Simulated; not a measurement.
# Hf2S2Bi2, r2SCAN: a self-consistent calculation at fixed positions

Program: an electronic-structure code (development build), plane waves with its own PAW datasets. The cell is a known structure type with other elements put in, at an estimated volume. It was generated, and needn't be a real material.

## Input

Lengths are in Å, energies in eV and positions fractional. Keys for the starting density, mixing and convergence are left out.

```yaml
crystal:
  lattice:
    - [4.02634, 0.0, 0.0]
    - [0.0, 4.02634, 0.0]
    - [0.0, 0.0, 7.3231]
  atoms:
    - { symbol: Hf, position: [0.75, 0.25, 0.0] }
    - { symbol: Hf, position: [0.25, 0.75, 0.0] }
    - { symbol: S, position: [0.25, 0.25, 0.6449] }
    - { symbol: S, position: [0.75, 0.75, 0.3551] }
    - { symbol: Bi, position: [0.25, 0.25, 0.22864] }
    - { symbol: Bi, position: [0.75, 0.75, 0.77136] }
kpoints:
  mp_grid: { grid: [5, 5, 3], shift: [0.5, 0.5, 0.5] }
magnetization:
  spin_polarized: false
scf:
  occupations: { method: fermi_dirac }
  lower_state_search: "off"
hamiltonian:
  pseudopotentials: { kind: paw }
  xc: r2scan
basis:
  ecutwfc: 500
```

## Result

- Free energy: -58092.0669 eV per cell, -9682.0112 eV per atom (its zero depends on the PAW datasets)
- Energy extrapolated to zero smearing: -58091.9755 eV per cell
- Valence electrons: 94
- k-points at the start of the run: 12
- Spin: not polarised

Electrons near each atom are the smooth valence density's integral over a sphere (radii in Å: Hf 1.40, S 1.32, Bi 1.40). The spheres may overlap, only waves up to 11 Å⁻¹ are summed, and the values aren't ionic charges.

| Atom | Electrons |
|---|---|
| Hf 1 | 24.71 |
| Hf 2 | 24.71 |
| S 3 | 5.14 |
| S 4 | 5.14 |
| Bi 5 | 13.36 |
| Bi 6 | 13.36 |

Long-wave Fourier components of the smooth valence density, as its integral over the cell times exp(-iG·r), in electrons:

| h k l | d, Å | Re | Im |
|---|---|---|---|
| 0 0 1 | 7.323 | 45.1 | 0.00 |
| 0 0 2 | 3.662 | 19.4 | 0.00 |
| 0 1 1 | 3.528 | -13.1 | 0.00 |
| 0 1 -1 | 3.528 | 13.1 | 0.00 |
| 1 0 1 | 3.528 | -13.1 | 0.00 |
| 1 0 -1 | 3.528 | 13.1 | 0.00 |
| 1 1 0 | 2.847 | 13.9 | 0.00 |
| 1 -1 0 | 2.847 | -13.9 | 0.00 |
| 0 1 2 | 2.709 | -7.99 | 0.00 |
| 0 1 -2 | 2.709 | 7.99 | 0.00 |
| 1 0 2 | 2.709 | -7.99 | 0.00 |
| 1 0 -2 | 2.709 | 7.99 | 0.00 |
| 1 1 1 | 2.654 | 32.4 | 0.00 |
| 1 1 -1 | 2.654 | 32.4 | 0.00 |

This state isn't known to be the ground state.
